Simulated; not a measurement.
# Ta6Gd2, PBE: a self-consistent calculation at fixed positions

Program: an electronic-structure code (development build), plane waves with its own PAW datasets. The cell is disordered. It was generated, and needn't be a real material.

## Input

Lengths are in Å, energies in eV and positions fractional. Keys for the starting density, mixing and convergence are left out.

```yaml
crystal:
  lattice:
    - [4.814492, -0.218478, -0.618806]
    - [-1.100985, 5.678333, 0.392079]
    - [0.245738, -0.127822, 6.495404]
  atoms:
    - { symbol: Ta, position: [0.5331, 0.408649, 0.519538] }
    - { symbol: Ta, position: [0.814425, 0.691417, 0.220771] }
    - { symbol: Ta, position: [0.322188, 0.191102, 0.872921] }
    - { symbol: Ta, position: [0.325681, 0.009955, 0.285205] }
    - { symbol: Ta, position: [0.275464, 0.619733, 0.040617] }
    - { symbol: Ta, position: [0.232402, 0.726944, 0.62911] }
    - { symbol: Gd, position: [0.815468, 0.019117, 0.596138] }
    - { symbol: Gd, position: [0.851664, 0.190546, 0.111229] }
kpoints:
  mp_grid: { grid: [4, 3, 3], shift: [0.5, 0.5, 0.5] }
magnetization:
  spin_polarized: false
scf:
  occupations: { method: fermi_dirac }
  lower_state_search: "off"
hamiltonian:
  pseudopotentials: { kind: paw }
  xc: pbe
basis:
  ecutwfc: 420
```

## Result

- Free energy: -78236.8537 eV per cell, -9779.6067 eV per atom (its zero depends on the PAW datasets)
- Energy extrapolated to zero smearing: -78236.1143 eV per cell
- Valence electrons: 114
- k-points at the start of the run: 18
- Spin: not polarised

Electrons near each atom are the smooth valence density's integral over a sphere (radii in Å: Ta 1.40, Gd 1.40). The spheres may overlap, only waves up to 11 Å⁻¹ are summed, and the values aren't ionic charges.

| Atom | Electrons |
|---|---|
| Ta 1 | 11.23 |
| Ta 2 | 11.34 |
| Ta 3 | 11.29 |
| Ta 4 | 11.52 |
| Ta 5 | 11.34 |
| Ta 6 | 11.23 |
| Gd 7 | 16.13 |
| Gd 8 | 16.28 |

Long-wave Fourier components of the smooth valence density, as its integral over the cell times exp(-iG·r), in electrons:

| h k l | d, Å | Re | Im |
|---|---|---|---|
| 0 0 1 | 6.474 | -1.48 | -8.37 |
| 0 1 0 | 5.626 | 13.0 | -4.61 |
| 1 0 0 | 4.700 | -0.73 | -1.34 |
| 0 1 1 | 4.290 | -3.11 | -6.95 |
| 0 1 -1 | 4.204 | -7.79 | -8.57 |
| 1 -1 0 | 4.123 | -1.92 | 4.37 |
| 1 0 -1 | 3.960 | -2.73 | -3.93 |
| 1 0 1 | 3.664 | 15.5 | -11.7 |
| 1 -1 -1 | 3.622 | -0.48 | 3.00 |
| 1 -1 1 | 3.349 | -12.2 | 9.58 |
| 1 1 0 | 3.246 | 17.8 | 10.2 |
| 0 0 2 | 3.237 | 5.36 | -26.2 |
| 1 1 -1 | 2.955 | 5.92 | -12.9 |
| 1 1 1 | 2.852 | -18.8 | -2.11 |

This state isn't known to be the ground state.
